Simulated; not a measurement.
# Y2Na2S4, a composed functional: a self-consistent calculation at fixed positions

Program: an electronic-structure code (development build), plane waves with its own PAW datasets. The cell is strained, with displaced atoms. It was generated, and needn't be a real material.

## Input

Lengths are in Å, energies in eV and positions fractional. Keys for the starting density, mixing and convergence are left out.

```yaml
crystal:
  lattice:
    - [6.045415, 3.423308, 0.040728]
    - [-2.076607, 3.529774, 0.051558]
    - [-2.054927, 1.288656, 6.881599]
  atoms:
    - { symbol: "Y", position: [0.280646, 0.23062, 0.50993] }
    - { symbol: "Y", position: [0.771949, 0.736307, 0.509134] }
    - { symbol: Na, position: [0.002738, 0.997524, 0.996181] }
    - { symbol: Na, position: [0.508584, 0.471769, 0.018757] }
    - { symbol: S, position: [0.110554, 0.63882, 0.709396] }
    - { symbol: S, position: [0.635209, 0.113041, 0.730052] }
    - { symbol: S, position: [0.388492, 0.834096, 0.263529] }
    - { symbol: S, position: [0.867523, 0.336898, 0.268723] }
kpoints:
  mp_grid: { grid: [3, 5, 3], shift: [0.0, 0.0, 0.5] }
magnetization:
  spin_polarized: false
scf:
  occupations: { method: gaussian, width: 0.0885 }
  lower_state_search: "off"
hamiltonian:
  pseudopotentials: { kind: paw }
  xc: { exchange: { pbe: 0.44, slater: 0.56 }, correlation: pbesol }
total_charge: -2
basis:
  ecutwfc: 420
```

## Result

- Free energy: -13996.5238 eV per cell, -1749.5655 eV per atom (its zero depends on the PAW datasets)
- Energy extrapolated to zero smearing: -13996.5146 eV per cell
- Valence electrons: 66
- k-points at the start of the run: 23
- Spin: not polarised

Electrons near each atom are the smooth valence density's integral over a sphere (radii in Å: Y 1.40, Na 1.40, S 1.32). The spheres may overlap, only waves up to 11 Å⁻¹ are summed, and the values aren't ionic charges.

| Atom | Electrons |
|---|---|
| Y 1 | 9.00 |
| Y 2 | 9.07 |
| Na 3 | 8.27 |
| Na 4 | 8.29 |
| S 5 | 5.44 |
| S 6 | 5.41 |
| S 7 | 5.37 |
| S 8 | 5.37 |

Long-wave Fourier components of the smooth valence density, as its integral over the cell times exp(-iG·r), in electrons:

| h k l | d, Å | Re | Im |
|---|---|---|---|
| 1 0 0 | 6.863 | -0.41 | 1.48 |
| 0 0 1 | 6.861 | -5.04 | 0.16 |
| 1 0 -1 | 5.278 | -0.02 | -1.57 |
| 1 0 1 | 4.515 | -0.13 | 2.20 |
| 0 1 1 | 3.950 | -0.20 | 0.06 |
| 0 1 0 | 3.896 | 0.74 | -0.66 |
| 1 -1 -1 | 3.510 | 1.88 | 1.36 |
| 1 1 0 | 3.436 | 3.22 | 1.76 |
| 2 0 0 | 3.431 | 2.86 | 2.99 |
| 0 0 2 | 3.430 | 13.2 | -3.89 |
| 1 1 1 | 3.343 | 13.1 | -3.35 |
| 1 -1 0 | 3.342 | 12.6 | -3.42 |
| 2 0 -1 | 3.279 | 12.7 | -2.85 |
| 1 0 -2 | 3.278 | 0.62 | -1.89 |

This state isn't known to be the ground state.
